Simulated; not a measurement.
# K2I5Pt, r2SCAN: a self-consistent calculation at fixed positions

Program: an electronic-structure code (development build), plane waves with its own PAW datasets. The cell is a crystal's, with a point defect. It was generated, and needn't be a real material.

## Input

Lengths are in Å, energies in eV and positions fractional. Keys for the starting density, mixing and convergence are left out.

```yaml
crystal:
  lattice:
    - [0.01585, 5.34085, 5.271714]
    - [5.288552, -0.086527, 5.374092]
    - [5.210163, 5.364838, -0.008137]
  atoms:
    - { symbol: K, position: [0.302525, 0.226277, 0.258978] }
    - { symbol: K, position: [0.767468, 0.741117, 0.73531] }
    - { symbol: I, position: [0.213714, 0.251034, 0.780855] }
    - { symbol: I, position: [0.768173, 0.770164, 0.247181] }
    - { symbol: I, position: [0.763981, 0.256714, 0.245318] }
    - { symbol: I, position: [0.229707, 0.788928, 0.766622] }
    - { symbol: I, position: [0.724139, 0.24408, 0.752077] }
    - { symbol: Pt, position: [0.050055, 0.029224, 0.931145] }
kpoints:
  mp_grid: { grid: [3, 3, 3], shift: [0.0, 0.5, 0.0] }
magnetization:
  spin_polarized: false
scf:
  occupations: { method: gaussian, width: 0.0865 }
  lower_state_search: "off"
hamiltonian:
  pseudopotentials: { kind: paw }
  xc: r2scan
basis:
  ecutwfc: 500
```

## Result

- Free energy: -53263.1406 eV per cell, -6657.8926 eV per atom (its zero depends on the PAW datasets)
- Energy extrapolated to zero smearing: -53263.1303 eV per cell
- Valence electrons: 121
- k-points at the start of the run: 14
- Spin: not polarised

Electrons near each atom are the smooth valence density's integral over a sphere (radii in Å: K 1.40, I 1.40, Pt 1.40). The spheres may overlap, only waves up to 11 Å⁻¹ are summed, and the values aren't ionic charges.

| Atom | Electrons |
|---|---|
| K 1 | 7.81 |
| K 2 | 7.80 |
| I 3 | 15.70 |
| I 4 | 15.12 |
| I 5 | 15.11 |
| I 6 | 15.56 |
| I 7 | 15.12 |
| Pt 8 | 17.92 |

Long-wave Fourier components of the smooth valence density, as its integral over the cell times exp(-iG·r), in electrons:

| h k l | d, Å | Re | Im |
|---|---|---|---|
| 0 1 0 | 6.246 | 21.5 | -18.2 |
| 0 0 1 | 6.123 | 18.4 | 20.9 |
| 1 1 1 | 6.114 | 20.4 | 12.7 |
| 1 0 0 | 6.088 | 19.1 | 10.6 |
| 1 0 1 | 5.395 | 44.0 | 1.04 |
| 1 1 0 | 5.325 | 13.6 | -5.96 |
| 0 1 1 | 5.241 | 15.1 | 3.01 |
| 0 1 -1 | 3.829 | 10.5 | -10.2 |
| 1 -1 0 | 3.781 | 12.4 | -7.91 |
| 1 2 1 | 3.769 | -9.83 | 10.5 |
| 2 1 1 | 3.752 | 12.2 | -15.0 |
| 1 1 2 | 3.738 | 11.8 | 1.88 |
| 1 0 -1 | 3.703 | -13.5 | -14.1 |
| 1 -1 1 | 3.275 | 12.9 | -6.33 |

This state isn't known to be the ground state.
